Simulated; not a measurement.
# Cu2O4Rb2, a composed functional: a self-consistent calculation at fixed positions

Program: an electronic-structure code (development build), plane waves with its own PAW datasets. The cell is strained, with displaced atoms. It was generated, and needn't be a real material.

## Input

Lengths are in Å, energies in eV and positions fractional. Keys for the starting density, mixing and convergence are left out.

```yaml
crystal:
  lattice:
    - [4.639335, -0.018746, 0.044124]
    - [2.343237, -5.822124, 0.012893]
    - [-0.050124, -0.008284, -5.263169]
  atoms:
    - { symbol: Cu, position: [0.995725, 0.998685, 0.746589] }
    - { symbol: Cu, position: [0.012305, 0.996397, 0.253686] }
    - { symbol: O, position: [0.090465, 0.776541, 0.997732] }
    - { symbol: O, position: [0.909068, 0.211265, 0.49328] }
    - { symbol: O, position: [0.901997, 0.206117, 0.035651] }
    - { symbol: O, position: [0.137795, 0.818778, 0.490224] }
    - { symbol: Rb, position: [0.331707, 0.38365, 0.72345] }
    - { symbol: Rb, position: [0.660294, 0.60797, 0.241582] }
kpoints:
  mp_grid: { grid: [3, 2, 2], shift: [0, 0, 0] }
magnetization:
  spin_polarized: false
scf:
  occupations: { method: fermi_dirac }
hamiltonian:
  pseudopotentials: { kind: paw }
  xc:
    exchange: hjs_pbesol
    correlation: pbesol
    exx: { coeff: 0.209, omega: 0.213 }
basis:
  ecutwfc: 420
```

## Result

The hybrid ran on the mesh above. Its free energy and density were then corrected to a 4×3×4 mesh, by adding the change that a PBEsol run showed between the two meshes.

- Free energy: -21900.6572 eV per cell, -2737.5821 eV per atom (its zero depends on the PAW datasets)
- Valence electrons: 80
- k-points at the start of the run: 8
- Spin: not polarised

Electrons near each atom are the smooth valence density's integral over a sphere (radii in Å: Cu 1.40, O 0.95, Rb 1.40). The spheres may overlap, only waves up to 11 Å⁻¹ are summed, and the values aren't ionic charges.

| Atom | Electrons |
|---|---|
| Cu 1 | 20.00 |
| Cu 2 | 21.18 |
| O 3 | 5.64 |
| O 4 | 5.69 |
| O 5 | 5.74 |
| O 6 | 5.88 |
| Rb 7 | 7.51 |
| Rb 8 | 7.52 |

Long-wave Fourier components of the smooth valence density, as the integral over the cell of the density times exp(-iG·r), in electrons:

| h k l | d, Å | Re | Im |
|---|---|---|---|
| 0 1 0 | 5.813 | 30.2 | 0.04 |
| 0 0 1 | 5.262 | -1.58 | -1.84 |
| 1 1 0 | 4.320 | 47.4 | -2.04 |
| 1 0 0 | 4.296 | 43.2 | -1.94 |
| 0 1 1 | 3.908 | 4.84 | 1.14 |
| 0 1 -1 | 3.895 | -7.66 | 1.56 |
| 1 1 -1 | 3.367 | 9.78 | 3.25 |
| 1 0 -1 | 3.359 | -6.82 | 2.99 |
| 1 1 1 | 3.312 | -13.1 | 0.00 |
| 1 0 1 | 3.298 | 7.35 | 1.25 |
| 1 2 0 | 2.986 | 28.9 | 0.56 |
| 1 -1 0 | 2.962 | 29.6 | -0.90 |
| 0 2 0 | 2.906 | 14.7 | 1.37 |
| 0 0 2 | 2.631 | -17.6 | -2.27 |

This state isn't known to be the ground state.
